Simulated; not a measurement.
# Si4P4, r2SCAN: a self-consistent calculation at fixed positions

Program: an electronic-structure code (development build), plane waves with its own PAW datasets. The cell is a known structure type with other elements put in, at an estimated volume. It was generated, and needn't be a real material.

## Input

Lengths are in Å, energies in eV and positions fractional. Keys for the starting density, mixing and convergence are left out.

```yaml
crystal:
  lattice:
    - [4.869657, 0.0, 0.0]
    - [0.0, 4.869657, 0.0]
    - [0.0, 0.0, 4.869657]
  atoms:
    - { symbol: Si, position: [0.84, 0.84, 0.84] }
    - { symbol: Si, position: [0.66, 0.16, 0.34] }
    - { symbol: Si, position: [0.34, 0.66, 0.16] }
    - { symbol: Si, position: [0.16, 0.34, 0.66] }
    - { symbol: P, position: [0.14, 0.14, 0.14] }
    - { symbol: P, position: [0.36, 0.86, 0.64] }
    - { symbol: P, position: [0.64, 0.36, 0.86] }
    - { symbol: P, position: [0.86, 0.64, 0.36] }
kpoints:
  mp_grid: { grid: [4, 4, 4], shift: [0.0, 0.0, 0.0] }
magnetization:
  spin_polarized: false
scf:
  occupations: { method: tetrahedron }
  lower_state_search: "off"
hamiltonian:
  pseudopotentials: { kind: paw }
  xc: r2scan
total_charge: 2
basis:
  ecutwfc: 500
```

## Result

- Free energy: -5608.3405 eV per cell, -701.0426 eV per atom (its zero depends on the PAW datasets)
- Valence electrons: 34
- k-points at the start of the run: 11
- Spin: not polarised

Electrons near each atom are the smooth valence density's integral over a sphere (radii in Å: Si 1.40, P 1.39). The spheres may overlap, only waves up to 11 Å⁻¹ are summed, and the values aren't ionic charges.

| Atom | Electrons |
|---|---|
| Si 1 | 3.13 |
| Si 2 | 3.13 |
| Si 3 | 3.13 |
| Si 4 | 3.13 |
| P 5 | 4.39 |
| P 6 | 4.39 |
| P 7 | 4.39 |
| P 8 | 4.39 |

Long-wave Fourier components of the smooth valence density, as its integral over the cell times exp(-iG·r), in electrons:

| h k l | d, Å | Re | Im |
|---|---|---|---|
| 0 1 1 | 3.443 | 0.00 | -1.84 |
| 0 1 -1 | 3.443 | 0.00 | -1.84 |
| 1 0 1 | 3.443 | 0.00 | -1.84 |
| 1 0 -1 | 3.443 | 0.00 | 1.84 |
| 1 1 0 | 3.443 | 0.00 | -1.84 |
| 1 -1 0 | 3.443 | 0.00 | -1.84 |
| 1 1 1 | 2.812 | 2.04 | 0.70 |
| 1 1 -1 | 2.812 | 2.04 | -0.70 |
| 1 -1 1 | 2.812 | 2.04 | -0.70 |
| 1 -1 -1 | 2.812 | 2.04 | 0.70 |
| 0 0 2 | 2.435 | -1.39 | 0.00 |
| 0 2 0 | 2.435 | -1.39 | 0.00 |
| 2 0 0 | 2.435 | -1.39 | 0.00 |
| 0 1 2 | 2.178 | 0.00 | -1.09 |

This state isn't known to be the ground state.
